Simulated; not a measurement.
# BiPt3, PBE: a self-consistent calculation at fixed positions

Program: an electronic-structure code (development build), plane waves with its own PAW datasets. The cell is a known structure type with other elements put in, then strained and with its atoms displaced. It was generated, and needn't be a real material.

## Input

Lengths are in Å, energies in eV and positions fractional. Keys for the starting density, mixing and convergence are left out.

```yaml
crystal:
  lattice:
    - [4.167946, 0.11347, 0.012753]
    - [0.11347, 4.097943, 0.037677]
    - [0.012753, 0.037677, 4.187545]
  atoms:
    - { symbol: Bi, position: [0.986384, 0.945821, 0.979975] }
    - { symbol: Pt, position: [0.985628, 0.524225, 0.582315] }
    - { symbol: Pt, position: [0.517647, 0.970116, 0.409133] }
    - { symbol: Pt, position: [0.505875, 0.50487, 0.991471] }
kpoints:
  mp_grid: { grid: [4, 5, 4], shift: [0.0, 0.0, 0.0] }
magnetization:
  spin_polarized: false
scf:
  occupations: { method: fermi_dirac }
  lower_state_search: "off"
hamiltonian:
  pseudopotentials: { kind: paw }
  xc: pbe
basis:
  ecutwfc: 420
```

## Result

- Free energy: -49964.1610 eV per cell, -12491.0402 eV per atom (its zero depends on the PAW datasets)
- Energy extrapolated to zero smearing: -49964.1080 eV per cell
- Valence electrons: 69
- k-points at the start of the run: 42
- Spin: not polarised

Electrons near each atom are the smooth valence density's integral over a sphere (radii in Å: Bi 1.40, Pt 1.40). The spheres may overlap, only waves up to 11 Å⁻¹ are summed, and the values aren't ionic charges.

| Atom | Electrons |
|---|---|
| Bi 1 | 13.11 |
| Pt 2 | 17.16 |
| Pt 3 | 17.04 |
| Pt 4 | 17.10 |

Long-wave Fourier components of the smooth valence density, as its integral over the cell times exp(-iG·r), in electrons:

| h k l | d, Å | Re | Im |
|---|---|---|---|
| 0 0 1 | 4.187 | 0.55 | 1.41 |
| 1 0 0 | 4.163 | -3.37 | 4.15 |
| 0 1 0 | 4.093 | -4.02 | 8.45 |
| 1 1 0 | 3.002 | -3.68 | 2.36 |
| 1 0 1 | 2.960 | -3.28 | 10.7 |
| 0 1 1 | 2.953 | -3.19 | -10.9 |
| 1 0 -1 | 2.944 | -3.42 | -12.2 |
| 0 1 -1 | 2.901 | -2.98 | 10.2 |
| 1 -1 0 | 2.842 | -2.40 | -1.37 |
| 1 1 1 | 2.460 | 28.1 | 3.50 |
| 1 1 -1 | 2.420 | 29.4 | 0.40 |
| 1 -1 -1 | 2.361 | 24.9 | -3.21 |
| 1 -1 1 | 2.342 | 29.6 | -0.36 |
| 0 0 2 | 2.094 | 17.8 | 2.26 |

This state isn't known to be the ground state.
